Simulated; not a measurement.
# Se9Bi6, r2SCAN: a self-consistent calculation at fixed positions

Program: an electronic-structure code (development build), plane waves with its own PAW datasets. The cell is a slab in vacuum. It was generated, and needn't be a real material.

## Input

Lengths are in Å, energies in eV and positions fractional. Keys for the starting density, mixing and convergence are left out.

```yaml
crystal:
  lattice:
    - [7.287772, 0.0, 0.0]
    - [1.151122, -4.03809, 0.0]
    - [0.0, 0.0, 28.14635944]
  atoms:
    - { symbol: Se, position: [0.025771, 0.991456, 0.30199288] }
    - { symbol: Se, position: [0.201787, 0.895617, 0.45195264] }
    - { symbol: Se, position: [0.372422, 0.801648, 0.60145122] }
    - { symbol: Bi, position: [0.389296, 0.298516, 0.36080481] }
    - { symbol: Bi, position: [0.555228, 0.214222, 0.50649796] }
    - { symbol: Bi, position: [0.736879, 0.124404, 0.65587463] }
    - { symbol: Bi, position: [0.85017, 0.577202, 0.40035517] }
    - { symbol: Bi, position: [0.02286, 0.473682, 0.54938744] }
    - { symbol: Bi, position: [0.199725, 0.376043, 0.69800713] }
    - { symbol: Se, position: [0.111571, 0.935386, 0.37979784] }
    - { symbol: Se, position: [0.296798, 0.850786, 0.52818139] }
    - { symbol: Se, position: [0.465361, 0.752051, 0.67776437] }
    - { symbol: Se, position: [0.04008, 0.46979, 0.30588952] }
    - { symbol: Se, position: [0.199699, 0.377722, 0.45487576] }
    - { symbol: Se, position: [0.373205, 0.294485, 0.60218775] }
kpoints:
  mp_grid: { grid: [3, 5, 1], shift: [0.0, 0.5, 0.0] }
magnetization:
  spin_polarized: false
scf:
  occupations: { method: cold, width: 0.0487 }
  lower_state_search: "off"
hamiltonian:
  pseudopotentials: { kind: paw }
  xc: r2scan
efield:
  axis: 3
  dipole_correction: true
  amplitude: 0.282
basis:
  ecutwfc: 500
```

## Result

- Free energy: -123746.9208 eV per cell, -8249.7947 eV per atom (its zero depends on the PAW datasets)
- Energy extrapolated to zero smearing: -123746.9196 eV per cell
- Valence electrons: 234
- k-points at the start of the run: 8
- Spin: not polarised

Electrons near each atom are the smooth valence density's integral over a sphere (radii in Å: Se 1.40, Bi 1.40). The spheres may overlap, only waves up to 11 Å⁻¹ are summed, and the values aren't ionic charges.

| Atom | Electrons |
|---|---|
| Se 1 | 15.89 |
| Se 2 | 16.44 |
| Se 3 | 16.41 |
| Bi 4 | 12.75 |
| Bi 5 | 12.77 |
| Bi 6 | 12.70 |
| Bi 7 | 12.77 |
| Bi 8 | 12.75 |
| Bi 9 | 12.71 |
| Se 10 | 15.71 |
| Se 11 | 15.76 |
| Se 12 | 15.26 |
| Se 13 | 15.73 |
| Se 14 | 15.95 |
| Se 15 | 15.90 |

Long-wave Fourier components of the smooth valence density, as its integral over the cell times exp(-iG·r), in electrons:

| h k l | d, Å | Re | Im |
|---|---|---|---|
| 0 0 1 | 28.146 | -164 | -2.64 |
| 0 0 2 | 14.073 | 27.9 | 0.98 |
| 0 0 3 | 9.382 | 47.7 | 2.02 |
| 0 0 4 | 7.037 | -25.4 | -0.85 |
| 1 0 0 | 7.009 | 11.1 | -76.4 |
| 1 0 1 | 6.801 | -1.22 | 4.96 |
| 1 0 -1 | 6.801 | 1.36 | 112 |
| 1 0 2 | 6.274 | -12.3 | 31.4 |
| 1 0 -2 | 6.274 | -18.4 | -78.6 |
| 0 0 5 | 5.629 | -21.4 | -2.83 |
| 1 0 3 | 5.615 | 6.66 | -10.6 |
| 1 0 -3 | 5.615 | 10.5 | 17.7 |
| 1 0 4 | 4.966 | 8.74 | -19.7 |
| 1 0 -4 | 4.966 | 15.5 | 12.5 |

This state isn't known to be the ground state.
